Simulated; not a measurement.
# Ag3Fe3Te6, a composed functional: a self-consistent calculation at fixed positions

Program: an electronic-structure code (development build), plane waves with its own PAW datasets. The cell is disordered. It was generated, and needn't be a real material.

## Input

Lengths are in Å, energies in eV and positions fractional. Keys for the starting density, mixing and convergence are left out.

```yaml
crystal:
  lattice:
    - [7.26117, -2.156581, 0.172932]
    - [-0.596733, 6.503231, 0.141668]
    - [0.934923, 0.884984, 6.793248]
  atoms:
    - { symbol: Ag, position: [0.67878, 0.271686, 0.801868] }
    - { symbol: Fe, position: [0.600097, 0.633555, 0.971738] }
    - { symbol: Fe, position: [0.392733, 0.889458, 0.116721] }
    - { symbol: Fe, position: [0.777142, 0.146334, 0.190483] }
    - { symbol: Te, position: [0.255707, 0.243905, 0.174562] }
    - { symbol: Te, position: [0.997176, 0.013429, 0.890087] }
    - { symbol: Te, position: [0.356948, 0.294208, 0.59649] }
    - { symbol: Te, position: [0.013855, 0.352213, 0.478387] }
    - { symbol: Te, position: [0.750555, 0.874529, 0.570381] }
    - { symbol: Te, position: [0.739451, 0.532594, 0.330856] }
    - { symbol: Ag, position: [0.140917, 0.838489, 0.503629] }
    - { symbol: Ag, position: [0.144322, 0.558781, 0.89859] }
kpoints:
  mp_grid: { grid: [3, 3, 3], shift: [0.0, 0.0, 0.0] }
magnetization:
  spin_polarized: false
scf:
  occupations: { method: methfessel_paxton, width: 0.1438 }
  lower_state_search: "off"
hamiltonian:
  pseudopotentials: { kind: paw }
  xc: { exchange: r2scan, correlation: pbesol }
basis:
  ecutwfc: 500
```

## Result

- Free energy: -78317.8515 eV per cell, -6526.4876 eV per atom (its zero depends on the PAW datasets)
- Energy extrapolated to zero smearing: -78317.8523 eV per cell
- Valence electrons: 201
- k-points at the start of the run: 14
- Spin: not polarised

Electrons near each atom are the smooth valence density's integral over a sphere (radii in Å: Ag 1.40, Fe 1.40, Te 1.40). The spheres may overlap, only waves up to 11 Å⁻¹ are summed, and the values aren't ionic charges.

| Atom | Electrons |
|---|---|
| Ag 1 | 17.92 |
| Fe 2 | 15.05 |
| Fe 3 | 14.95 |
| Fe 4 | 15.08 |
| Te 5 | 14.04 |
| Te 6 | 14.04 |
| Te 7 | 14.07 |
| Te 8 | 14.10 |
| Te 9 | 14.09 |
| Te 10 | 14.06 |
| Ag 11 | 17.94 |
| Ag 12 | 17.86 |

Long-wave Fourier components of the smooth valence density, as its integral over the cell times exp(-iG·r), in electrons:

| h k l | d, Å | Re | Im |
|---|---|---|---|
| 1 0 0 | 6.922 | 11.1 | 4.72 |
| 0 0 1 | 6.737 | 5.33 | 2.37 |
| 0 1 0 | 5.952 | -0.42 | -14.1 |
| 1 -1 0 | 5.769 | 1.41 | 0.44 |
| 1 0 1 | 5.333 | -19.8 | 5.19 |
| 0 1 1 | 4.965 | -2.51 | -3.29 |
| 1 -1 -1 | 4.466 | -8.89 | 12.6 |
| 1 0 -1 | 4.444 | -17.7 | -5.67 |
| 1 -1 1 | 4.302 | -6.33 | 21.5 |
| 0 1 -1 | 4.084 | -0.06 | 8.82 |
| 1 1 0 | 3.830 | 10.7 | -2.13 |
| 1 1 1 | 3.707 | -17.6 | 4.06 |
| 2 -1 0 | 3.686 | -17.2 | 14.0 |
| 2 0 0 | 3.461 | -32.5 | -25.2 |

This state isn't known to be the ground state.
